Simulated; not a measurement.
# Se8W6, RPBE: a self-consistent calculation at fixed positions

Program: an electronic-structure code (development build), plane waves with its own PAW datasets. The cell is a known structure type with other elements put in, at an estimated volume. It was generated, and needn't be a real material.

## Input

Lengths are in Å, energies in eV and positions fractional. Keys for the starting density, mixing and convergence are left out.

```yaml
crystal:
  lattice:
    - [-4.20836491, 4.20836491, 4.20836491]
    - [4.20836491, -4.20836491, 4.20836491]
    - [4.20836491, 4.20836491, -4.20836491]
  atoms:
    - { symbol: Se, position: [0.152, 0.152, 0.152] }
    - { symbol: Se, position: [0.848, 0.5, 0.0] }
    - { symbol: Se, position: [0.5, 0.0, 0.348] }
    - { symbol: Se, position: [0.0, 0.848, 0.5] }
    - { symbol: Se, position: [0.348, 0.5, 0.0] }
    - { symbol: Se, position: [0.652, 0.652, 0.652] }
    - { symbol: Se, position: [0.0, 0.348, 0.5] }
    - { symbol: Se, position: [0.5, 0.0, 0.848] }
    - { symbol: W, position: [0.25, 0.625, 0.375] }
    - { symbol: W, position: [0.375, 0.25, 0.625] }
    - { symbol: W, position: [0.75, 0.875, 0.125] }
    - { symbol: W, position: [0.125, 0.75, 0.875] }
    - { symbol: W, position: [0.625, 0.375, 0.25] }
    - { symbol: W, position: [0.875, 0.125, 0.75] }
kpoints:
  mp_grid: { grid: [3, 3, 3], shift: [0.5, 0.5, 0.5] }
magnetization:
  spin_polarized: false
scf:
  occupations: { method: gaussian, width: 0.0553 }
  lower_state_search: "off"
hamiltonian:
  pseudopotentials: { kind: paw }
  xc: rpbe
basis:
  ecutwfc: 420
```

## Result

- Free energy: -106169.9774 eV per cell, -7583.5698 eV per atom (its zero depends on the PAW datasets)
- Energy extrapolated to zero smearing: -106169.9576 eV per cell
- Valence electrons: 212
- k-points at the start of the run: 4
- Spin: not polarised

Electrons near each atom are the smooth valence density's integral over a sphere (radii in Å: Se 1.40, W 1.40). The spheres may overlap, only waves up to 11 Å⁻¹ are summed, and the values aren't ionic charges.

| Atom | Electrons |
|---|---|
| Se 1 | 15.00 |
| Se 2 | 15.00 |
| Se 3 | 15.00 |
| Se 4 | 15.00 |
| Se 5 | 15.00 |
| Se 6 | 15.00 |
| Se 7 | 15.00 |
| Se 8 | 15.00 |
| W 9 | 11.94 |
| W 10 | 11.94 |
| W 11 | 11.94 |
| W 12 | 11.94 |
| W 13 | 11.94 |
| W 14 | 11.94 |

Long-wave Fourier components of the smooth valence density, as its integral over the cell times exp(-iG·r), in electrons:

| h k l | d, Å | Re | Im |
|---|---|---|---|
| 0 1 1 | 3.436 | -14.6 | 1.40 |
| 0 1 -2 | 3.436 | -14.6 | 1.40 |
| 1 0 1 | 3.436 | -14.6 | 1.40 |
| 1 0 -2 | 3.436 | 14.6 | -1.40 |
| 1 -2 0 | 3.436 | -14.6 | 1.40 |
| 1 -2 1 | 3.436 | 14.6 | -1.40 |
| 2 -1 0 | 3.436 | 14.6 | 1.40 |
| 2 -1 -1 | 3.436 | 14.6 | 1.40 |
| 0 2 -1 | 3.436 | 14.6 | 1.40 |
| 1 1 0 | 3.436 | -14.6 | 1.40 |
| 1 1 -2 | 3.436 | 14.6 | -1.40 |
| 2 0 -1 | 3.436 | -14.6 | -1.40 |
| 0 0 2 | 2.976 | 14.4 | 0.00 |
| 0 2 0 | 2.976 | 14.4 | 0.00 |

This state isn't known to be the ground state.
